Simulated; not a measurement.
# Hg2CuHf, HSE06: a self-consistent calculation at fixed positions

Program: an electronic-structure code (development build), plane waves with its own PAW datasets. The cell is strained, with displaced atoms. It was generated, and needn't be a real material.

## Input

Lengths are in Å, energies in eV and positions fractional. Keys for the starting density, mixing and convergence are left out.

```yaml
crystal:
  lattice:
    - [-0.053356, 3.428199, 3.474488]
    - [3.519025, -0.104467, 3.5256]
    - [3.453951, 3.414236, -0.039393]
  atoms:
    - { symbol: Hg, position: [0.028573, 0.995251, 0.935531] }
    - { symbol: Hg, position: [0.766913, 0.707553, 0.782998] }
    - { symbol: Cu, position: [0.526604, 0.487924, 0.503173] }
    - { symbol: Hf, position: [0.240265, 0.251499, 0.266379] }
kpoints:
  mp_grid: { grid: [3, 3, 3], shift: [0, 0, 0] }
magnetization:
  spin_polarized: false
scf:
  occupations: { method: fermi_dirac, width: 0.0314 }
hamiltonian:
  pseudopotentials: { kind: paw }
  xc: hse06
basis:
  ecutwfc: 420
```

## Result

The hybrid ran on the mesh above. Its free energy and density were then corrected to a 5×4×5 mesh, by adding the change that a PBE run showed between the two meshes.

- Free energy: -49978.1712 eV per cell, -12494.5428 eV per atom (its zero depends on the PAW datasets)
- Valence electrons: 85
- k-points at the start of the run: 14
- Spin: not polarised

Electrons near each atom are the smooth valence density's integral over a sphere (radii in Å: Hg 1.40, Cu 1.40, Hf 1.40). The spheres may overlap, only waves up to 11 Å⁻¹ are summed, and the values aren't ionic charges.

| Atom | Electrons |
|---|---|
| Hg 1 | 18.72 |
| Hg 2 | 18.55 |
| Cu 3 | 18.33 |
| Hf 4 | 23.62 |

Long-wave Fourier components of the smooth valence density, as its integral over the cell times exp(-iG·r), in electrons:

| h k l | d, Å | Re | Im |
|---|---|---|---|
| 0 1 0 | 4.129 | -5.23 | -6.37 |
| 1 0 0 | 4.049 | 1.81 | -5.04 |
| 0 0 1 | 4.027 | -1.29 | 1.12 |
| 1 1 1 | 3.967 | -1.18 | 10.5 |
| 1 1 0 | 3.519 | -3.34 | -6.77 |
| 0 1 1 | 3.512 | -4.50 | 8.14 |
| 1 0 1 | 3.471 | -3.18 | 5.31 |
| 1 -1 0 | 2.511 | 48.1 | -8.16 |
| 0 1 -1 | 2.504 | 47.3 | 3.62 |
| 1 2 1 | 2.489 | 48.4 | 3.81 |
| 1 0 -1 | 2.482 | 46.7 | -4.18 |
| 2 1 1 | 2.440 | 47.5 | -4.24 |
| 1 1 2 | 2.428 | 45.1 | -0.31 |
| 1 2 0 | 2.143 | -0.54 | 4.44 |

This state isn't known to be the ground state.
